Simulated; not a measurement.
# Bi4Tm2Au2, r2SCAN: a self-consistent calculation at fixed positions

Program: an electronic-structure code (development build), plane waves with its own PAW datasets. The cell is a known structure type with other elements put in, then strained and with its atoms displaced. It was generated, and needn't be a real material.

## Input

Lengths are in Å, energies in eV and positions fractional. Keys for the starting density, mixing and convergence are left out.

```yaml
crystal:
  lattice:
    - [4.407738, 0.006608, -0.057037]
    - [0.006608, 4.445559, 0.020768]
    - [-0.121742, 0.044327, 9.587066]
  atoms:
    - { symbol: Bi, position: [0.172335, 0.296276, 0.828443] }
    - { symbol: Bi, position: [0.758026, 0.70951, 0.166595] }
    - { symbol: Tm, position: [0.764087, 0.798867, 0.747764] }
    - { symbol: Tm, position: [0.234141, 0.240205, 0.245715] }
    - { symbol: Bi, position: [0.804259, 0.188336, 0.476936] }
    - { symbol: Bi, position: [0.227994, 0.694026, 0.501764] }
    - { symbol: Au, position: [0.733268, 0.310373, 0.949287] }
    - { symbol: Au, position: [0.290833, 0.760083, 0.001515] }
kpoints:
  mp_grid: { grid: [4, 4, 2], shift: [0.0, 0.0, 0.0] }
magnetization:
  spin_polarized: false
scf:
  occupations: { method: fermi_dirac }
  lower_state_search: standard
hamiltonian:
  pseudopotentials: { kind: paw }
  xc: r2scan
basis:
  ecutwfc: 500
```

## Result

- Free energy: -101815.8748 eV per cell, -12726.9844 eV per atom (its zero depends on the PAW datasets)
- Energy extrapolated to zero smearing: -101815.5975 eV per cell
- Valence electrons: 144
- k-points at the start of the run: 20
- Spin: not polarised

Electrons near each atom are the smooth valence density's integral over a sphere (radii in Å: Bi 1.40, Tm 1.40, Au 1.40). The spheres may overlap, only waves up to 11 Å⁻¹ are summed, and the values aren't ionic charges.

| Atom | Electrons |
|---|---|
| Bi 1 | 13.37 |
| Bi 2 | 13.11 |
| Tm 3 | 21.00 |
| Tm 4 | 20.94 |
| Bi 5 | 13.04 |
| Bi 6 | 13.02 |
| Au 7 | 18.36 |
| Au 8 | 18.12 |

Long-wave Fourier components of the smooth valence density, as its integral over the cell times exp(-iG·r), in electrons:

| h k l | d, Å | Re | Im |
|---|---|---|---|
| 0 0 1 | 9.584 | 21.3 | 3.83 |
| 0 0 2 | 4.792 | -0.29 | 10.0 |
| 0 1 0 | 4.445 | -3.24 | 0.47 |
| 1 0 0 | 4.407 | 8.97 | 1.17 |
| 0 1 1 | 4.047 | -22.5 | 2.85 |
| 1 0 -1 | 4.043 | 15.1 | -2.30 |
| 0 1 -1 | 4.018 | 8.22 | -0.71 |
| 1 0 1 | 3.965 | -29.6 | 3.02 |
| 1 0 -2 | 3.286 | -9.13 | -6.00 |
| 0 1 2 | 3.274 | 17.1 | 2.55 |
| 0 1 -2 | 3.244 | -29.5 | 6.95 |
| 1 0 2 | 3.203 | -2.79 | -0.09 |
| 0 0 3 | 3.195 | -14.0 | 5.70 |
| 1 1 0 | 3.135 | -8.11 | -2.50 |

This state isn't known to be the ground state.
